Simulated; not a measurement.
# Ni2As4, PBE0: a self-consistent calculation at fixed positions

Program: an electronic-structure code (development build), plane waves with its own PAW datasets. The cell is a known structure type with other elements put in, then strained and with its atoms displaced. It was generated, and needn't be a real material.

## Input

Lengths are in Å, energies in eV and positions fractional. Keys for the starting density, mixing and convergence are left out.

```yaml
crystal:
  lattice:
    - [5.328859, -0.049341, -0.0111]
    - [-0.056439, 6.095977, 0.040418]
    - [-0.00618, 0.019672, 2.95548]
  atoms:
    - { symbol: Ni, position: [0.020412, 0.017946, 0.025823] }
    - { symbol: Ni, position: [0.504057, 0.477298, 0.581122] }
    - { symbol: As, position: [0.191982, 0.378897, 0.021907] }
    - { symbol: As, position: [0.832788, 0.624888, 0.944187] }
    - { symbol: As, position: [0.678967, 0.131273, 0.448261] }
    - { symbol: As, position: [0.321182, 0.848672, 0.446224] }
kpoints:
  mp_grid: { grid: [2, 2, 4], shift: [0, 0, 0] }
magnetization:
  spin_polarized: false
scf:
  occupations: { method: fermi_dirac }
hamiltonian:
  pseudopotentials: { kind: paw }
  xc: pbe0
basis:
  ecutwfc: 420
```

## Result

The hybrid ran on the mesh above. Its free energy and density were then corrected to a 4×3×6 mesh, by adding the change that a PBE run showed between the two meshes.

- Free energy: -31104.9379 eV per cell, -5184.1563 eV per atom (its zero depends on the PAW datasets)
- Valence electrons: 96
- k-points at the start of the run: 12
- Spin: not polarised

Electrons near each atom are the smooth valence density's integral over a sphere (radii in Å: Ni 1.38, As 1.40). The spheres may overlap, only waves up to 11 Å⁻¹ are summed, and the values aren't ionic charges.

| Atom | Electrons |
|---|---|
| Ni 1 | 17.96 |
| Ni 2 | 18.21 |
| As 3 | 14.28 |
| As 4 | 14.09 |
| As 5 | 14.07 |
| As 6 | 14.06 |

Long-wave Fourier components of the smooth valence density, as the integral over the cell of the density times exp(-iG·r), in electrons:

| h k l | d, Å | Re | Im |
|---|---|---|---|
| 0 1 0 | 6.095 | -2.22 | -2.98 |
| 1 0 0 | 5.328 | -0.27 | -2.53 |
| 1 -1 0 | 4.049 | 15.3 | -1.86 |
| 1 1 0 | 3.975 | 18.1 | 0.72 |
| 0 2 0 | 3.047 | 23.0 | 0.27 |
| 0 0 1 | 2.955 | 1.94 | 0.03 |
| 0 1 1 | 2.673 | -2.17 | -14.1 |
| 1 -2 0 | 2.667 | -30.3 | 7.91 |
| 2 0 0 | 2.664 | 2.19 | -2.08 |
| 0 1 -1 | 2.646 | 2.09 | 12.7 |
| 1 2 0 | 2.624 | 33.6 | -7.20 |
| 1 0 -1 | 2.589 | 42.5 | 1.72 |
| 1 0 1 | 2.580 | 33.7 | -7.53 |
| 2 -1 0 | 2.458 | 20.7 | -2.10 |

This state isn't known to be the ground state. Spin polarisation was switched off, and a magnetic state may lie much lower.
